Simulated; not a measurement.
# CuZn7Se8, r2SCAN: a self-consistent calculation at fixed positions

Program: an electronic-structure code (development build), plane waves with its own PAW datasets. The cell is a crystal's, with a point defect. It was generated, and needn't be a real material.

## Input

Lengths are in Å, energies in eV and positions fractional. Keys for the starting density, mixing and convergence are left out.

```yaml
crystal:
  lattice:
    - [0.0, 5.61478534, 5.61478534]
    - [5.61478534, 0.0, 5.61478534]
    - [5.61478534, 5.61478534, 0.0]
  atoms:
    - { symbol: Cu, position: [0.0, 0.0, 0.0], spin: 2.0 }
    - { symbol: Zn, position: [0.0, 0.0, 0.5] }
    - { symbol: Zn, position: [0.0, 0.5, 0.0] }
    - { symbol: Zn, position: [0.0, 0.5, 0.5] }
    - { symbol: Zn, position: [0.5, 0.0, 0.0] }
    - { symbol: Zn, position: [0.5, 0.0, 0.5] }
    - { symbol: Zn, position: [0.5, 0.5, 0.0] }
    - { symbol: Zn, position: [0.5, 0.5, 0.5] }
    - { symbol: Se, position: [0.125, 0.125, 0.125] }
    - { symbol: Se, position: [0.125, 0.125, 0.625] }
    - { symbol: Se, position: [0.125, 0.625, 0.125] }
    - { symbol: Se, position: [0.125, 0.625, 0.625] }
    - { symbol: Se, position: [0.625, 0.125, 0.125] }
    - { symbol: Se, position: [0.625, 0.125, 0.625] }
    - { symbol: Se, position: [0.625, 0.625, 0.125] }
    - { symbol: Se, position: [0.625, 0.625, 0.625] }
kpoints:
  mp_grid: { grid: [3, 3, 3], shift: [0.0, 0.0, 0.0] }
magnetization:
  spin_polarized: true
scf:
  occupations: { method: fermi_dirac }
hamiltonian:
  pseudopotentials: { kind: paw }
  xc: r2scan
basis:
  ecutwfc: 500
total_charge: 1
```

## Result

- Free energy: -73754.7696 eV per cell, -4609.6731 eV per atom (its zero depends on the PAW datasets)
- Energy extrapolated to zero smearing: -73754.6839 eV per cell
- Valence electrons: 230
- k-points at the start of the run: 4
- Spin: collinear, with every site's spin moment under 0.01 μB

Electrons near each atom are the smooth valence density's integral over a sphere (radii in Å: Cu 1.40, Zn 1.40, Se 1.40). The spheres may overlap, only waves up to 11 Å⁻¹ are summed, and the values aren't ionic charges.

| Atom | Electrons |
|---|---|
| Cu 1 | 18.42 |
| Zn 2 | 11.30 |
| Zn 3 | 11.30 |
| Zn 4 | 11.30 |
| Zn 5 | 11.30 |
| Zn 6 | 11.30 |
| Zn 7 | 11.30 |
| Zn 8 | 11.31 |
| Se 9 | 15.10 |
| Se 10 | 15.10 |
| Se 11 | 15.10 |
| Se 12 | 15.15 |
| Se 13 | 15.10 |
| Se 14 | 15.15 |
| Se 15 | 15.15 |
| Se 16 | 15.15 |

Long-wave Fourier components of the smooth valence density, as its integral over the cell times exp(-iG·r), in electrons:

| h k l | d, Å | Re | Im |
|---|---|---|---|
| 0 0 1 | 6.483 | 6.83 | 0.03 |
| 0 1 0 | 6.483 | 6.83 | 0.03 |
| 1 0 0 | 6.483 | 6.83 | 0.03 |
| 1 1 1 | 6.483 | 6.83 | -0.03 |
| 0 1 1 | 5.615 | 6.80 | 0.00 |
| 1 0 1 | 5.615 | 6.80 | 0.00 |
| 1 1 0 | 5.615 | 6.80 | 0.00 |
| 1 2 1 | 3.970 | 6.55 | 0.00 |
| 2 1 1 | 3.970 | 6.55 | 0.00 |
| 0 1 -1 | 3.970 | 6.55 | 0.00 |
| 1 0 -1 | 3.970 | 6.55 | 0.00 |
| 1 1 2 | 3.970 | 6.55 | 0.00 |
| 1 -1 0 | 3.970 | 6.55 | 0.00 |
| 0 1 2 | 3.386 | 6.35 | 0.04 |

This state isn't known to be the ground state.
